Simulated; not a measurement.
# Yb4Au6Sn4, r2SCAN: a self-consistent calculation at fixed positions

Program: an electronic-structure code (development build), plane waves with its own PAW datasets. The cell is strained, with displaced atoms. It was generated, and needn't be a real material.

## Input

Lengths are in Å, energies in eV and positions fractional. Keys for the starting density, mixing and convergence are left out.

```yaml
crystal:
  lattice:
    - [4.751144, -0.013578, -0.041573]
    - [-2.387331, 4.06041, 0.009081]
    - [-2.515785, 1.313682, 15.633464]
  atoms:
    - { symbol: Yb, position: [0.423862, 0.585847, 0.264716] }
    - { symbol: Yb, position: [0.578309, 0.421155, 0.730623] }
    - { symbol: Yb, position: [0.502881, 0.501844, 0.500319] }
    - { symbol: Yb, position: [0.002335, 0.011462, 0.000879] }
    - { symbol: Au, position: [0.066766, 0.92344, 0.195695] }
    - { symbol: Au, position: [0.939855, 0.061378, 0.810232] }
    - { symbol: Au, position: [0.207603, 0.794083, 0.605737] }
    - { symbol: Au, position: [0.812413, 0.215319, 0.393128] }
    - { symbol: Au, position: [0.369009, 0.653846, 0.06879] }
    - { symbol: Au, position: [0.645867, 0.360103, 0.93061] }
    - { symbol: Sn, position: [0.136432, 0.881683, 0.37624] }
    - { symbol: Sn, position: [0.87364, 0.125563, 0.621802] }
    - { symbol: Sn, position: [0.29937, 0.713333, 0.874688] }
    - { symbol: Sn, position: [0.709194, 0.290913, 0.124516] }
kpoints:
  mp_grid: { grid: [5, 5, 2], shift: [0.5, 0.5, 0.5] }
magnetization:
  spin_polarized: false
scf:
  occupations: { method: gaussian, width: 0.1521 }
  lower_state_search: standard
hamiltonian:
  pseudopotentials: { kind: paw }
  xc: r2scan
basis:
  ecutwfc: 500
```

## Result

- Free energy: -158369.1851 eV per cell, -11312.0847 eV per atom (its zero depends on the PAW datasets)
- Energy extrapolated to zero smearing: -158369.1237 eV per cell
- Valence electrons: 266
- k-points at the start of the run: 25
- Spin: not polarised

Electrons near each atom are the smooth valence density's integral over a sphere (radii in Å: Yb 1.40, Au 1.40, Sn 1.40). The spheres may overlap, only waves up to 11 Å⁻¹ are summed, and the values aren't ionic charges.

| Atom | Electrons |
|---|---|
| Yb 1 | 22.07 |
| Yb 2 | 22.05 |
| Yb 3 | 22.02 |
| Yb 4 | 22.19 |
| Au 5 | 18.00 |
| Au 6 | 17.98 |
| Au 7 | 17.97 |
| Au 8 | 17.96 |
| Au 9 | 18.01 |
| Au 10 | 18.00 |
| Sn 11 | 12.42 |
| Sn 12 | 12.42 |
| Sn 13 | 12.29 |
| Sn 14 | 12.30 |

Long-wave Fourier components of the smooth valence density, as its integral over the cell times exp(-iG·r), in electrons:

| h k l | d, Å | Re | Im |
|---|---|---|---|
| 0 0 1 | 15.615 | 12.4 | -0.52 |
| 0 0 2 | 7.807 | 6.27 | -0.48 |
| 0 0 3 | 5.205 | 6.19 | 2.29 |
| 1 -1 -1 | 4.098 | -6.30 | -0.48 |
| 1 0 0 | 4.066 | -8.12 | -0.26 |
| 0 1 0 | 4.040 | -7.45 | 1.10 |
| 1 0 -1 | 4.040 | 30.1 | 1.50 |
| 1 -1 0 | 4.039 | 29.4 | 1.03 |
| 0 1 1 | 3.990 | 33.6 | -0.24 |
| 0 0 4 | 3.904 | 5.86 | 0.08 |
| 1 -1 -2 | 3.892 | -1.63 | 1.46 |
| 1 0 1 | 3.838 | -3.96 | 0.06 |
| 0 1 -1 | 3.837 | -2.58 | 0.14 |
| 1 0 -2 | 3.772 | 15.9 | -2.00 |

This state isn't known to be the ground state.
